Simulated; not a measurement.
# Th2Pb2, HSE06 with spin-orbit coupling: a self-consistent calculation at fixed positions

Program: an electronic-structure code (development build), plane waves with its own PAW datasets. The cell is strained, with displaced atoms. It was generated, and needn't be a real material.

## Input

Lengths are in Å, energies in eV and positions fractional. Keys for the starting density, mixing and convergence are left out.

```yaml
crystal:
  lattice:
    - [4.69988, 0.002599, -5.560889]
    - [-0.037427, 4.505504, -0.032232]
    - [4.782299, -0.077453, 5.627259]
  atoms:
    - { symbol: Th, position: [0.870951, 0.615239, 0.418764] }
    - { symbol: Th, position: [0.560001, 0.451549, 0.025635] }
    - { symbol: Pb, position: [0.048304, 0.989178, 0.930995] }
    - { symbol: Pb, position: [0.496173, 0.934041, 0.572847] }
kpoints:
  mp_grid: { grid: [2, 2, 2], shift: [0, 0, 0] }
magnetization:
  noncollinear: true
  spin_orbit: true
scf:
  occupations: { method: fermi_dirac }
hamiltonian:
  pseudopotentials: { kind: paw_fr }
  xc: hse06
basis:
  ecutwfc: 420
```

## Result

The hybrid ran on the mesh above. Its free energy and density were then corrected to a 3×4×3 mesh, by adding the change that a PBE run showed between the two meshes.

- Free energy: -50372.6830 eV per cell, -12593.1707 eV per atom (its zero depends on the PAW datasets)
- Valence electrons: 52
- k-points at the start of the run: 8
- Spin: spinor wavefunctions, with every site's spin moment under 0.01 μB

Electrons near each atom are the smooth valence density's integral over a sphere (radii in Å: Th 1.40, Pb 1.40). The spheres may overlap, only waves up to 11 Å⁻¹ are summed, and the values aren't ionic charges.

| Atom | Electrons |
|---|---|
| Th 1 | 8.29 |
| Th 2 | 8.26 |
| Pb 3 | 11.87 |
| Pb 4 | 11.93 |

Long-wave Fourier components of the smooth valence density, as its integral over the cell times exp(-iG·r), in electrons:

| h k l | d, Å | Re | Im |
|---|---|---|---|
| 0 0 1 | 7.284 | 1.19 | 4.46 |
| 1 0 0 | 7.182 | -2.90 | 6.50 |
| 1 0 -1 | 5.593 | 2.81 | -3.08 |
| 1 0 1 | 4.740 | 12.8 | -6.25 |
| 0 1 0 | 4.505 | 8.49 | 7.35 |
| 0 1 -1 | 3.869 | -0.45 | -18.3 |
| 1 -1 0 | 3.821 | 4.22 | -8.81 |
| 1 1 0 | 3.811 | 0.51 | -7.15 |
| 0 1 1 | 3.795 | -1.21 | 3.04 |
| 0 0 2 | 3.642 | 18.5 | 2.34 |
| 2 0 0 | 3.591 | 19.1 | -3.08 |
| 1 1 -1 | 3.533 | 21.7 | -0.17 |
| 1 0 -2 | 3.487 | -1.90 | -15.6 |
| 1 -1 -1 | 3.484 | 21.1 | -3.90 |

This state isn't known to be the ground state.
